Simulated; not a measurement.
# Hg2Cl2Se2, a composed functional: a self-consistent calculation at fixed positions

Program: an electronic-structure code (development build), plane waves with its own PAW datasets. The cell is a known structure type with other elements put in, at an estimated volume. It was generated, and needn't be a real material.

## Input

Lengths are in Å, energies in eV and positions fractional. Keys for the starting density, mixing and convergence are left out.

```yaml
crystal:
  lattice:
    - [6.264395, 0.0, 0.0]
    - [0.0, 4.293574, 0.0]
    - [-0.203517, 0.0, 8.765778]
  atoms:
    - { symbol: Hg, position: [0.049, 0.25, 0.202] }
    - { symbol: Hg, position: [0.951, 0.75, 0.798] }
    - { symbol: Cl, position: [0.737, 0.25, 0.027] }
    - { symbol: Cl, position: [0.263, 0.75, 0.973] }
    - { symbol: Se, position: [0.351, 0.25, 0.364] }
    - { symbol: Se, position: [0.649, 0.75, 0.636] }
kpoints:
  mp_grid: { grid: [3, 4, 2], shift: [0.0, 0.5, 0.0] }
magnetization:
  spin_polarized: false
scf:
  occupations: { method: fermi_dirac, width: 0.0177 }
  lower_state_search: "off"
hamiltonian:
  pseudopotentials: { kind: paw }
  xc: { exchange: b88, correlation: lyp }
basis:
  ecutwfc: 420
```

## Result

- Free energy: -40811.2644 eV per cell, -6801.8774 eV per atom (its zero depends on the PAW datasets)
- Energy extrapolated to zero smearing: -40811.2582 eV per cell
- Valence electrons: 86
- k-points at the start of the run: 8
- Spin: not polarised

Electrons near each atom are the smooth valence density's integral over a sphere (radii in Å: Hg 1.40, Cl 1.28, Se 1.40). The spheres may overlap, only waves up to 11 Å⁻¹ are summed, and the values aren't ionic charges.

| Atom | Electrons |
|---|---|
| Hg 1 | 18.59 |
| Hg 2 | 18.59 |
| Cl 3 | 6.13 |
| Cl 4 | 6.13 |
| Se 5 | 14.81 |
| Se 6 | 14.81 |

Long-wave Fourier components of the smooth valence density, as its integral over the cell times exp(-iG·r), in electrons:

| h k l | d, Å | Re | Im |
|---|---|---|---|
| 0 0 1 | 8.766 | 4.01 | 0.00 |
| 1 0 0 | 6.263 | 15.4 | 0.00 |
| 1 0 -1 | 5.153 | 43.7 | 0.00 |
| 1 0 1 | 5.041 | -5.32 | 0.00 |
| 0 0 2 | 4.383 | -19.8 | 0.00 |
| 0 1 1 | 3.856 | -48.4 | 0.00 |
| 0 1 -1 | 3.856 | 48.4 | 0.00 |
| 1 0 -2 | 3.631 | -38.2 | 0.00 |
| 1 0 2 | 3.552 | -3.56 | 0.00 |
| 1 1 0 | 3.541 | -19.2 | 0.00 |
| 1 -1 0 | 3.541 | 19.2 | 0.00 |
| 1 1 -1 | 3.299 | 31.5 | 0.00 |
| 1 -1 -1 | 3.299 | -31.5 | 0.00 |
| 1 1 1 | 3.269 | 3.39 | 0.00 |

This state isn't known to be the ground state.
